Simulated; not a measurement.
# ReS8Mo3Cr, r2SCAN: a self-consistent calculation at fixed positions

Program: an electronic-structure code (development build), plane waves with its own PAW datasets. The cell is a crystal's, with a point defect. It was generated, and needn't be a real material.

## Input

Lengths are in Å, energies in eV and positions fractional. Keys for the starting density, mixing and convergence are left out.

```yaml
crystal:
  lattice:
    - [0.221298, 5.00224, 4.943743]
    - [5.101456, 0.231984, 4.933058]
    - [4.975444, 4.865541, 0.357997]
  atoms:
    - { symbol: Re, position: [0.993918, 0.05088, 0.997435] }
    - { symbol: S, position: [0.660288, 0.624394, 0.610979] }
    - { symbol: S, position: [0.114196, 0.618308, 0.624784] }
    - { symbol: S, position: [0.587247, 0.683418, 0.113802] }
    - { symbol: S, position: [0.645977, 0.083287, 0.604191] }
    - { symbol: S, position: [0.139321, 0.085117, 0.147566] }
    - { symbol: S, position: [0.575987, 0.184627, 0.145904] }
    - { symbol: S, position: [0.147381, 0.110054, 0.580818] }
    - { symbol: S, position: [0.153418, 0.610024, 0.109602] }
    - { symbol: Mo, position: [0.381759, 0.375057, 0.419228] }
    - { symbol: Cr, position: [0.811106, 0.42905, 0.368949] }
    - { symbol: Mo, position: [0.424348, 0.380106, 0.79906] }
    - { symbol: Mo, position: [0.405869, 0.808413, 0.42207] }
kpoints:
  mp_grid: { grid: [3, 3, 4], shift: [0.0, 0.5, 0.5] }
magnetization:
  spin_polarized: false
scf:
  occupations: { method: methfessel_paxton, width: 0.1374 }
  lower_state_search: "off"
hamiltonian:
  pseudopotentials: { kind: paw }
  xc: r2scan
basis:
  ecutwfc: 500
```

## Result

- Free energy: -36416.4486 eV per cell, -2801.2653 eV per atom (its zero depends on the PAW datasets)
- Energy extrapolated to zero smearing: -36416.4452 eV per cell
- Valence electrons: 119
- k-points at the start of the run: 18
- Spin: not polarised

Electrons near each atom are the smooth valence density's integral over a sphere (radii in Å: Re 1.40, S 1.32, Mo 1.40, Cr 1.40). The spheres may overlap, only waves up to 11 Å⁻¹ are summed, and the values aren't ionic charges.

| Atom | Electrons |
|---|---|
| Re 1 | 14.09 |
| S 2 | 5.70 |
| S 3 | 5.66 |
| S 4 | 5.59 |
| S 5 | 5.52 |
| S 6 | 5.92 |
| S 7 | 5.67 |
| S 8 | 5.65 |
| S 9 | 5.38 |
| Mo 10 | 13.12 |
| Cr 11 | 13.54 |
| Mo 12 | 12.83 |
| Mo 13 | 13.25 |

Long-wave Fourier components of the smooth valence density, as its integral over the cell times exp(-iG·r), in electrons:

| h k l | d, Å | Re | Im |
|---|---|---|---|
| 1 1 1 | 5.895 | -7.87 | 8.53 |
| 1 0 0 | 5.551 | -12.9 | -9.58 |
| 0 1 0 | 5.525 | -10.5 | -12.5 |
| 0 0 1 | 5.335 | -14.5 | -10.6 |
| 0 1 1 | 4.918 | 20.0 | -2.70 |
| 1 0 1 | 4.807 | 22.1 | -1.02 |
| 1 1 0 | 4.740 | 17.0 | -4.30 |
| 1 2 1 | 3.540 | 9.55 | -11.2 |
| 2 1 1 | 3.511 | 9.42 | -6.73 |
| 1 1 2 | 3.464 | 13.0 | -4.54 |
| 1 -1 0 | 3.411 | 11.4 | -2.12 |
| 1 0 -1 | 3.299 | 10.7 | 2.32 |
| 0 1 -1 | 3.254 | 12.0 | -3.84 |
| 1 2 2 | 3.046 | 10.3 | 3.00 |

This state isn't known to be the ground state.
